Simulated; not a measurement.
# TaN2F2, r2SCAN: a self-consistent calculation at fixed positions

Program: an electronic-structure code (development build), plane waves with its own PAW datasets. The cell is a known structure type with other elements put in, then strained and with its atoms displaced. It was generated, and needn't be a real material.

## Input

Lengths are in Å, energies in eV and positions fractional. Keys for the starting density, mixing and convergence are left out.

```yaml
crystal:
  lattice:
    - [1.58331, 2.68781, -0.00479]
    - [-1.561159, 2.675021, -0.021163]
    - [0.028189, -0.025797, 5.276113]
  atoms:
    - { symbol: Ta, position: [0.996186, 0.987668, 0.99158] }
    - { symbol: "N", position: [0.338683, 0.331753, 0.279861] }
    - { symbol: "N", position: [0.649899, 0.677163, 0.733563] }
    - { symbol: F, position: [0.339938, 0.337768, 0.614397] }
    - { symbol: F, position: [0.650939, 0.681778, 0.382165] }
kpoints:
  mp_grid: { grid: [7, 7, 4], shift: [0.0, 0.5, 0.0] }
magnetization:
  spin_polarized: false
scf:
  occupations: { method: fermi_dirac, width: 0.0126 }
  lower_state_search: "off"
hamiltonian:
  pseudopotentials: { kind: paw }
  xc: r2scan
basis:
  ecutwfc: 500
```

## Result

- Free energy: -12319.3466 eV per cell, -2463.8693 eV per atom (its zero depends on the PAW datasets)
- Energy extrapolated to zero smearing: -12319.3456 eV per cell
- Valence electrons: 37
- k-points at the start of the run: 99
- Spin: not polarised

Electrons near each atom are the smooth valence density's integral over a sphere (radii in Å: Ta 1.40, N 1.02, F 0.96). The spheres may overlap, only waves up to 11 Å⁻¹ are summed, and the values aren't ionic charges.

| Atom | Electrons |
|---|---|
| Ta 1 | 11.19 |
| N 2 | 4.62 |
| N 3 | 4.71 |
| F 4 | 6.73 |
| F 5 | 6.71 |

Long-wave Fourier components of the smooth valence density, as its integral over the cell times exp(-iG·r), in electrons:

| h k l | d, Å | Re | Im |
|---|---|---|---|
| 0 0 1 | 5.276 | -0.80 | 0.51 |
| 1 0 0 | 2.722 | -3.28 | -0.10 |
| 0 1 0 | 2.703 | -1.88 | 0.87 |
| 1 1 0 | 2.681 | -1.96 | 0.66 |
| 0 0 2 | 2.638 | 1.06 | 1.08 |
| 1 0 1 | 2.423 | 9.99 | 0.73 |
| 0 1 -1 | 2.419 | 7.60 | 0.34 |
| 1 0 -1 | 2.415 | 8.20 | 0.22 |
| 1 1 -1 | 2.400 | 9.29 | -0.33 |
| 0 1 1 | 2.392 | 9.21 | 0.47 |
| 1 1 1 | 2.381 | 7.29 | 0.58 |
| 0 1 -2 | 1.901 | 10.2 | -0.61 |
| 1 0 2 | 1.898 | -0.87 | -0.07 |
| 1 0 -2 | 1.890 | 9.99 | -0.12 |

This state isn't known to be the ground state.
